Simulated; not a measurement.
# V2La2O8, PBE: a self-consistent calculation at fixed positions

Program: an electronic-structure code (development build), plane waves with its own PAW datasets. The cell is a known structure type with other elements put in, at an estimated volume. It was generated, and needn't be a real material.

## Input

Lengths are in Å, energies in eV and positions fractional. Keys for the starting density, mixing and convergence are left out.

```yaml
crystal:
  lattice:
    - [-3.688878, 3.688878, 3.259986]
    - [3.688878, -3.688878, 3.259986]
    - [3.688878, 3.688878, -3.259986]
  atoms:
    - { symbol: V, position: [0.5, 0.5, 0.0] }
    - { symbol: V, position: [0.25, 0.75, 0.5] }
    - { symbol: La, position: [0.0, 0.0, 0.0] }
    - { symbol: La, position: [0.75, 0.25, 0.5] }
    - { symbol: O, position: [0.512, 0.325, 0.187] }
    - { symbol: O, position: [0.075, 0.388, 0.313] }
    - { symbol: O, position: [0.138, 0.325, 0.813] }
    - { symbol: O, position: [0.075, 0.762, 0.687] }
    - { symbol: O, position: [0.238, 0.925, 0.313] }
    - { symbol: O, position: [0.675, 0.488, 0.813] }
    - { symbol: O, position: [0.612, 0.925, 0.687] }
    - { symbol: O, position: [0.675, 0.862, 0.187] }
kpoints:
  mp_grid: { grid: [4, 4, 4], shift: [0.0, 0.0, 0.0] }
magnetization:
  spin_polarized: false
scf:
  occupations: { method: fermi_dirac }
  lower_state_search: "off"
hamiltonian:
  pseudopotentials: { kind: paw }
  xc: pbe
basis:
  ecutwfc: 420
```

## Result

- Free energy: -22880.3493 eV per cell, -1906.6958 eV per atom (its zero depends on the PAW datasets)
- Energy extrapolated to zero smearing: -22880.3493 eV per cell
- Valence electrons: 96
- k-points at the start of the run: 13
- Spin: not polarised

Electrons near each atom are the smooth valence density's integral over a sphere (radii in Å: V 1.40, La 1.40, O 0.95). The spheres may overlap, only waves up to 11 Å⁻¹ are summed, and the values aren't ionic charges.

| Atom | Electrons |
|---|---|
| V 1 | 13.84 |
| V 2 | 13.84 |
| La 3 | 8.30 |
| La 4 | 8.30 |
| O 5 | 5.68 |
| O 6 | 5.68 |
| O 7 | 5.68 |
| O 8 | 5.68 |
| O 9 | 5.68 |
| O 10 | 5.68 |
| O 11 | 5.68 |
| O 12 | 5.68 |

Long-wave Fourier components of the smooth valence density, as its integral over the cell times exp(-iG·r), in electrons:

| h k l | d, Å | Re | Im |
|---|---|---|---|
| 0 1 0 | 4.886 | -4.24 | 4.24 |
| 0 1 -1 | 4.886 | -4.24 | -4.24 |
| 1 0 0 | 4.886 | -4.24 | -4.24 |
| 1 0 -1 | 4.886 | -4.24 | 4.24 |
| 1 -1 1 | 3.689 | 35.2 | 0.00 |
| 1 -1 -1 | 3.689 | 35.2 | 0.00 |
| 0 1 1 | 2.944 | -11.4 | -11.4 |
| 0 1 -2 | 2.944 | -11.4 | 11.4 |
| 1 0 1 | 2.944 | -11.4 | 11.4 |
| 1 0 -2 | 2.944 | -11.4 | -11.4 |
| 1 -2 0 | 2.944 | -11.4 | 11.4 |
| 1 -2 1 | 2.944 | -11.4 | -11.4 |
| 2 -1 0 | 2.944 | -11.4 | 11.4 |
| 2 -1 -1 | 2.944 | -11.4 | -11.4 |

This state isn't known to be the ground state.
